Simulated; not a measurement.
# CoCl2, PBE: a self-consistent calculation at fixed positions

Program: an electronic-structure code (development build), plane waves with its own PAW datasets. The cell is strained, with displaced atoms. It was generated, and needn't be a real material.

## Input

Lengths are in Å, energies in eV and positions fractional. Keys for the starting density, mixing and convergence are left out.

```yaml
crystal:
  lattice:
    - [1.775062, 3.010521, -0.057664]
    - [-1.807156, 3.029051, -0.010957]
    - [-1.87303, 0.950907, 5.795049]
  atoms:
    - { symbol: Co, position: [0.017182, 0.04737, 0.945466], spin: 3, spin_axis: [1.0, 0.0, 0.0] }
    - { symbol: Cl, position: [0.257352, 0.559571, 0.732069] }
    - { symbol: Cl, position: [0.824484, 0.539357, 0.231691] }
kpoints:
  mp_grid: { grid: [6, 6, 3], shift: [0.0, 0.0, 0.5] }
magnetization:
  noncollinear: true
  spin_orbit: false
  spin_spiral: { q: [-0.022, 0.113, 0.374] }
scf:
  occupations: { method: fermi_dirac, width: 0.0194 }
hamiltonian:
  pseudopotentials: { kind: paw }
  xc: pbe
basis:
  ecutwfc: 420
```

## Result

- Free energy: -7286.5909 eV per cell, -2428.8636 eV per atom (its zero depends on the PAW datasets)
- Energy extrapolated to zero smearing: -7286.5909 eV per cell
- Valence electrons: 31
- k-points at the start of the run: 56
- Spin: spinor wavefunctions

Electrons near each atom are the smooth valence density's integral over a sphere (radii in Å: Co 1.39, Cl 1.28). The spheres may overlap, only waves up to 11 Å⁻¹ are summed, and the values aren't ionic charges. The spin moments are the program's own, under a smooth weight round each atom that overlaps its neighbours', so an atom can show some of a neighbour's spin and they needn't add up to the total. Each is in the spiral's frame at its atom.

| Atom | Electrons | Spin moment (x, y, z), μB |
|---|---|---|
| Co 1 | 16.10 | 2.42, 0.00, 0.00 |
| Cl 2 | 6.27 | 0.17, 0.07, 0.00 |
| Cl 3 | 6.16 | 0.14, -0.07, 0.00 |

Long-wave Fourier components of the smooth valence density, as its integral over the cell times exp(-iG·r), in electrons:

| h k l | d, Å | Re | Im |
|---|---|---|---|
| 0 0 1 | 5.780 | 14.4 | 5.07 |
| 0 1 1 | 3.053 | 12.0 | 0.66 |
| 1 0 0 | 3.001 | 13.7 | -1.70 |
| 1 1 0 | 2.986 | 10.5 | -4.33 |
| 1 0 -1 | 2.922 | 4.93 | -2.97 |
| 0 1 0 | 2.905 | 5.36 | -1.54 |
| 0 0 2 | 2.890 | 3.03 | 6.30 |
| 1 1 1 | 2.831 | 6.37 | 2.05 |
| 0 1 2 | 2.532 | 15.7 | 3.88 |
| 1 1 -1 | 2.505 | 12.2 | -10.8 |
| 1 0 1 | 2.464 | 15.6 | 1.93 |
| 1 0 -2 | 2.337 | 6.67 | -7.23 |
| 0 1 -1 | 2.296 | 8.73 | -6.45 |
| 1 1 2 | 2.252 | 10.6 | 2.77 |

This state isn't known to be the ground state.
